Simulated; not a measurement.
# Zn3Pt3La3, r2SCAN: a self-consistent calculation at fixed positions

Program: an electronic-structure code (development build), plane waves with its own PAW datasets. The cell is a known structure type with other elements put in, then strained and with its atoms displaced. It was generated, and needn't be a real material.

## Input

Lengths are in Å, energies in eV and positions fractional. Keys for the starting density, mixing and convergence are left out.

```yaml
crystal:
  lattice:
    - [3.671772, 6.372616, 0.032734]
    - [-3.629069, 6.347961, 0.00564]
    - [0.014333, 0.01172, 3.826738]
  atoms:
    - { symbol: Zn, position: [0.73758, 0.268264, 0.482205] }
    - { symbol: Zn, position: [0.254162, 0.993077, 0.493924] }
    - { symbol: Zn, position: [0.953323, 0.774846, 0.51892] }
    - { symbol: Pt, position: [0.95405, 0.983036, 0.944724] }
    - { symbol: La, position: [0.394808, 0.620238, 0.998847] }
    - { symbol: La, position: [0.560462, 0.992359, 0.961555] }
    - { symbol: La, position: [0.015554, 0.388772, 0.030978] }
    - { symbol: Pt, position: [0.715346, 0.645223, 0.477068] }
    - { symbol: Pt, position: [0.334675, 0.307505, 0.426899] }
kpoints:
  mp_grid: { grid: [3, 3, 5], shift: [0.5, 0.5, 0.5] }
magnetization:
  spin_polarized: false
scf:
  occupations: { method: gaussian, width: 0.1578 }
  lower_state_search: "off"
hamiltonian:
  pseudopotentials: { kind: paw }
  xc: r2scan
basis:
  ecutwfc: 500
```

## Result

- Free energy: -66387.3555 eV per cell, -7376.3728 eV per atom (its zero depends on the PAW datasets)
- Energy extrapolated to zero smearing: -66387.3162 eV per cell
- Valence electrons: 123
- k-points at the start of the run: 23
- Spin: not polarised

Electrons near each atom are the smooth valence density's integral over a sphere (radii in Å: Zn 1.40, Pt 1.40, La 1.40). The spheres may overlap, only waves up to 11 Å⁻¹ are summed, and the values aren't ionic charges.

| Atom | Electrons |
|---|---|
| Zn 1 | 11.37 |
| Zn 2 | 11.43 |
| Zn 3 | 11.85 |
| Pt 4 | 17.22 |
| La 5 | 8.29 |
| La 6 | 8.49 |
| La 7 | 8.51 |
| Pt 8 | 17.35 |
| Pt 9 | 17.30 |

Long-wave Fourier components of the smooth valence density, as the integral over the cell of the density times exp(-iG·r), in electrons:

| h k l | d, Å | Re | Im |
|---|---|---|---|
| 1 1 0 | 6.360 | -2.51 | 3.00 |
| 1 0 0 | 6.350 | 6.99 | 6.67 |
| 0 1 0 | 6.314 | 7.68 | 0.57 |
| 0 0 1 | 3.827 | -24.0 | -3.27 |
| 2 1 0 | 3.677 | 15.1 | 13.0 |
| 1 2 0 | 3.656 | 18.6 | 2.03 |
| 1 -1 0 | 3.650 | 23.1 | -13.5 |
| 1 0 1 | 3.291 | 3.62 | 2.90 |
| 1 1 1 | 3.288 | 12.2 | 10.7 |
| 0 1 -1 | 3.277 | 17.1 | -6.69 |
| 1 1 -1 | 3.270 | 14.2 | -2.72 |
| 0 1 1 | 3.268 | 3.75 | 10.6 |
| 1 0 -1 | 3.264 | 11.9 | -9.24 |
| 2 2 0 | 3.180 | 4.57 | 5.53 |

This state isn't known to be the ground state.
